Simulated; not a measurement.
# GeLaP2O8, PBE: a self-consistent calculation at fixed positions

Program: an electronic-structure code (development build), plane waves with its own PAW datasets. The cell is a known structure type with other elements put in, then strained and with its atoms displaced. It was generated, and needn't be a real material.

## Input

Lengths are in Å, energies in eV and positions fractional. Keys for the starting density, mixing and convergence are left out.

```yaml
crystal:
  lattice:
    - [4.085266, 2.625479, 0.025525]
    - [4.005083, -2.501081, -0.054621]
    - [0.563134, -0.107703, -7.335184]
  atoms:
    - { symbol: Ge, position: [0.005162, 0.996582, 0.995325] }
    - { symbol: La, position: [0.999427, 0.992377, 0.497841] }
    - { symbol: P, position: [0.37538, 0.361979, 0.795122] }
    - { symbol: P, position: [0.629237, 0.642756, 0.205161] }
    - { symbol: O, position: [0.218542, 0.236213, 0.948171] }
    - { symbol: O, position: [0.776182, 0.751295, 0.054377] }
    - { symbol: O, position: [0.314195, 0.310525, 0.595446] }
    - { symbol: O, position: [0.698093, 0.683187, 0.391058] }
    - { symbol: O, position: [0.734374, 0.236037, 0.812168] }
    - { symbol: O, position: [0.766246, 0.263248, 0.186036] }
    - { symbol: O, position: [0.258877, 0.781007, 0.182148] }
    - { symbol: O, position: [0.231255, 0.725135, 0.817418] }
kpoints:
  mp_grid: { grid: [4, 4, 3], shift: [0.5, 0.0, 0.5] }
magnetization:
  spin_polarized: false
scf:
  occupations: { method: cold, width: 0.1893 }
  lower_state_search: "off"
hamiltonian:
  pseudopotentials: { kind: paw }
  xc: pbe
total_charge: 1
basis:
  ecutwfc: 420
```

## Result

- Free energy: -16612.4897 eV per cell, -1384.3741 eV per atom (its zero depends on the PAW datasets)
- Energy extrapolated to zero smearing: -16612.4897 eV per cell
- Valence electrons: 82
- k-points at the start of the run: 24
- Spin: not polarised

Electrons near each atom are the smooth valence density's integral over a sphere (radii in Å: Ge 1.40, La 1.40, P 1.39, O 0.95). The spheres may overlap, only waves up to 11 Å⁻¹ are summed, and the values aren't ionic charges.

| Atom | Electrons |
|---|---|
| Ge 1 | 14.45 |
| La 2 | 7.90 |
| P 3 | 9.08 |
| P 4 | 9.56 |
| O 5 | 5.93 |
| O 6 | 5.99 |
| O 7 | 5.79 |
| O 8 | 5.92 |
| O 9 | 5.88 |
| O 10 | 5.84 |
| O 11 | 5.87 |
| O 12 | 5.92 |

Long-wave Fourier components of the smooth valence density, as its integral over the cell times exp(-iG·r), in electrons:

| h k l | d, Å | Re | Im |
|---|---|---|---|
| 0 0 1 | 7.330 | 17.0 | -0.24 |
| 1 0 0 | 4.391 | 12.1 | -0.09 |
| 0 1 0 | 4.260 | 10.4 | 0.38 |
| 1 1 0 | 4.030 | 18.5 | -0.12 |
| 0 1 1 | 3.799 | 20.2 | 0.23 |
| 1 0 1 | 3.795 | 21.0 | -0.48 |
| 1 0 -1 | 3.739 | -2.99 | -0.48 |
| 0 0 2 | 3.665 | 8.95 | 0.74 |
| 1 1 1 | 3.659 | -2.23 | -0.38 |
| 0 1 -1 | 3.577 | -3.67 | 0.73 |
| 1 1 -1 | 3.417 | 20.0 | -1.88 |
| 0 1 2 | 2.878 | 12.2 | 0.02 |
| 1 0 2 | 2.837 | 12.9 | -0.49 |
| 1 1 2 | 2.828 | -4.17 | 0.61 |

This state isn't known to be the ground state.
